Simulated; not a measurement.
# Ti10As4Fe2, a composed functional: a self-consistent calculation at fixed positions

Program: an electronic-structure code (development build), plane waves with its own PAW datasets. The cell is a known structure type with other elements put in, at an estimated volume. It was generated, and needn't be a real material.

## Input

Lengths are in Å, energies in eV and positions fractional. Keys for the starting density, mixing and convergence are left out.

```yaml
crystal:
  lattice:
    - [0.0, 0.0, 5.098966]
    - [5.10684, -5.10684, 2.549483]
    - [5.10684, 5.10684, -2.549483]
  atoms:
    - { symbol: Ti, position: [0.75, 0.5, 0.5] }
    - { symbol: Ti, position: [0.25, 0.5, 0.5] }
    - { symbol: As, position: [0.6608, 0.5, 0.8216] }
    - { symbol: As, position: [0.1608, 0.1784, 0.5] }
    - { symbol: As, position: [0.3392, 0.5, 0.1784] }
    - { symbol: As, position: [0.8392, 0.8216, 0.5] }
    - { symbol: Ti, position: [0.2204, 0.8541, 0.2949] }
    - { symbol: Ti, position: [0.0745, 0.7051, 0.8541] }
    - { symbol: Ti, position: [0.7796, 0.1459, 0.7051] }
    - { symbol: Ti, position: [0.9255, 0.2949, 0.1459] }
    - { symbol: Ti, position: [0.2796, 0.2949, 0.8541] }
    - { symbol: Ti, position: [0.4255, 0.8541, 0.7051] }
    - { symbol: Ti, position: [0.7204, 0.7051, 0.1459] }
    - { symbol: Ti, position: [0.5745, 0.1459, 0.2949] }
    - { symbol: Fe, position: [0.25, 0.0, 0.0] }
    - { symbol: Fe, position: [0.75, 0.0, 0.0] }
kpoints:
  mp_grid: { grid: [4, 3, 3], shift: [0.5, 0.0, 0.0] }
magnetization:
  spin_polarized: false
scf:
  occupations: { method: fermi_dirac }
  lower_state_search: "off"
hamiltonian:
  pseudopotentials: { kind: paw }
  xc: { exchange: r2scan, correlation: pbe }
basis:
  ecutwfc: 500
```

## Result

- Free energy: -53477.6206 eV per cell, -3342.3513 eV per atom (its zero depends on the PAW datasets)
- Energy extrapolated to zero smearing: -53477.3102 eV per cell
- Valence electrons: 212
- k-points at the start of the run: 12
- Spin: not polarised

Electrons near each atom are the smooth valence density's integral over a sphere (radii in Å: Ti 1.40, As 1.40, Fe 1.40). The spheres may overlap, only waves up to 11 Å⁻¹ are summed, and the values aren't ionic charges.

| Atom | Electrons |
|---|---|
| Ti 1 | 11.05 |
| Ti 2 | 11.05 |
| As 3 | 14.35 |
| As 4 | 14.35 |
| As 5 | 14.35 |
| As 6 | 14.35 |
| Ti 7 | 10.76 |
| Ti 8 | 10.76 |
| Ti 9 | 10.76 |
| Ti 10 | 10.76 |
| Ti 11 | 10.76 |
| Ti 12 | 10.76 |
| Ti 13 | 10.76 |
| Ti 14 | 10.76 |
| Fe 15 | 15.83 |
| Fe 16 | 15.83 |

Long-wave Fourier components of the smooth valence density, as its integral over the cell times exp(-iG·r), in electrons:

| h k l | d, Å | Re | Im |
|---|---|---|---|
| 0 0 1 | 7.222 | 7.06 | 0.00 |
| 0 1 0 | 7.222 | 7.06 | 0.00 |
| 0 1 1 | 5.107 | 12.6 | 0.00 |
| 0 1 -1 | 5.107 | 12.6 | 0.00 |
| 0 0 2 | 3.611 | 13.7 | 0.00 |
| 0 2 0 | 3.611 | 13.7 | 0.00 |
| 1 0 1 | 3.402 | -13.2 | 0.00 |
| 1 0 -2 | 3.402 | 13.2 | 0.00 |
| 1 1 1 | 3.402 | 13.2 | 0.00 |
| 1 1 -2 | 3.402 | -13.2 | 0.00 |
| 1 2 0 | 3.402 | -13.2 | 0.00 |
| 1 2 -1 | 3.402 | 13.2 | 0.00 |
| 1 -1 0 | 3.402 | 13.2 | 0.00 |
| 1 -1 -1 | 3.402 | -13.2 | 0.00 |

This state isn't known to be the ground state.
